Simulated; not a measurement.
# Mg3Tm3Ga3, PBE: a self-consistent calculation at fixed positions

Program: an electronic-structure code (development build), plane waves with its own PAW datasets. The cell is a slab in vacuum. It was generated, and needn't be a real material.

## Input

Lengths are in Å, energies in eV and positions fractional. Keys for the starting density, mixing and convergence are left out.

```yaml
crystal:
  lattice:
    - [7.206015, 0.0, 0.0]
    - [3.641598, 6.361865, 0.0]
    - [0.0, 0.0, 12.801682]
  atoms:
    - { symbol: Mg, position: [0.239908, 0.757257, 0.084328] }
    - { symbol: Mg, position: [0.752001, 0.000563, 0.096707] }
    - { symbol: Mg, position: [0.989563, 0.243745, 0.088244] }
    - { symbol: Tm, position: [0.574382, 0.423663, 0.262758] }
    - { symbol: Tm, position: [0.425166, 0.992286, 0.2567] }
    - { symbol: Tm, position: [0.000748, 0.567964, 0.257943] }
    - { symbol: Ga, position: [0.661965, 0.661576, 0.087899] }
    - { symbol: Ga, position: [0.3294, 0.331495, 0.090812] }
    - { symbol: Ga, position: [0.98697, 0.011282, 0.256043] }
kpoints:
  mp_grid: { grid: [3, 3, 1], shift: [0.5, 0.0, 0.0] }
magnetization:
  spin_polarized: false
scf:
  occupations: { method: fermi_dirac }
  lower_state_search: "off"
hamiltonian:
  pseudopotentials: { kind: paw }
  xc: pbe
basis:
  ecutwfc: 420
```

## Result

- Free energy: -55853.0940 eV per cell, -6205.8993 eV per atom (its zero depends on the PAW datasets)
- Energy extrapolated to zero smearing: -55852.4853 eV per cell
- Valence electrons: 138
- k-points at the start of the run: 5
- Spin: not polarised

Electrons near each atom are the smooth valence density's integral over a sphere (radii in Å: Mg 1.40, Tm 1.40, Ga 1.40). The spheres may overlap, only waves up to 11 Å⁻¹ are summed, and the values aren't ionic charges.

| Atom | Electrons |
|---|---|
| Mg 1 | 8.87 |
| Mg 2 | 8.94 |
| Mg 3 | 8.91 |
| Tm 4 | 20.85 |
| Tm 5 | 20.85 |
| Tm 6 | 20.85 |
| Ga 7 | 11.90 |
| Ga 8 | 11.89 |
| Ga 9 | 11.94 |

Long-wave Fourier components of the smooth valence density, as the integral over the cell of the density times exp(-iG·r), in electrons:

| h k l | d, Å | Re | Im |
|---|---|---|---|
| 0 0 1 | 12.802 | 41.9 | -109 |
| 0 0 2 | 6.401 | -51.9 | -38.1 |
| 0 1 0 | 6.362 | -6.92 | -1.12 |
| 1 1 0 | 6.287 | -5.67 | -1.57 |
| 1 0 0 | 6.254 | -6.58 | 1.12 |
| 0 1 1 | 5.697 | -2.52 | 5.55 |
| 0 1 -1 | 5.697 | 0.05 | -4.99 |
| 1 1 1 | 5.643 | -2.51 | 4.37 |
| 1 1 -1 | 5.643 | -0.84 | -5.71 |
| 1 0 1 | 5.619 | 0.10 | 4.95 |
| 1 0 -1 | 5.619 | -2.60 | -5.76 |
| 0 1 2 | 4.512 | 2.43 | 0.95 |
| 0 1 -2 | 4.512 | 2.41 | 1.54 |
| 1 1 2 | 4.485 | 3.90 | 2.15 |

This state isn't known to be the ground state. Spin polarisation was switched off, and a magnetic state may lie much lower.
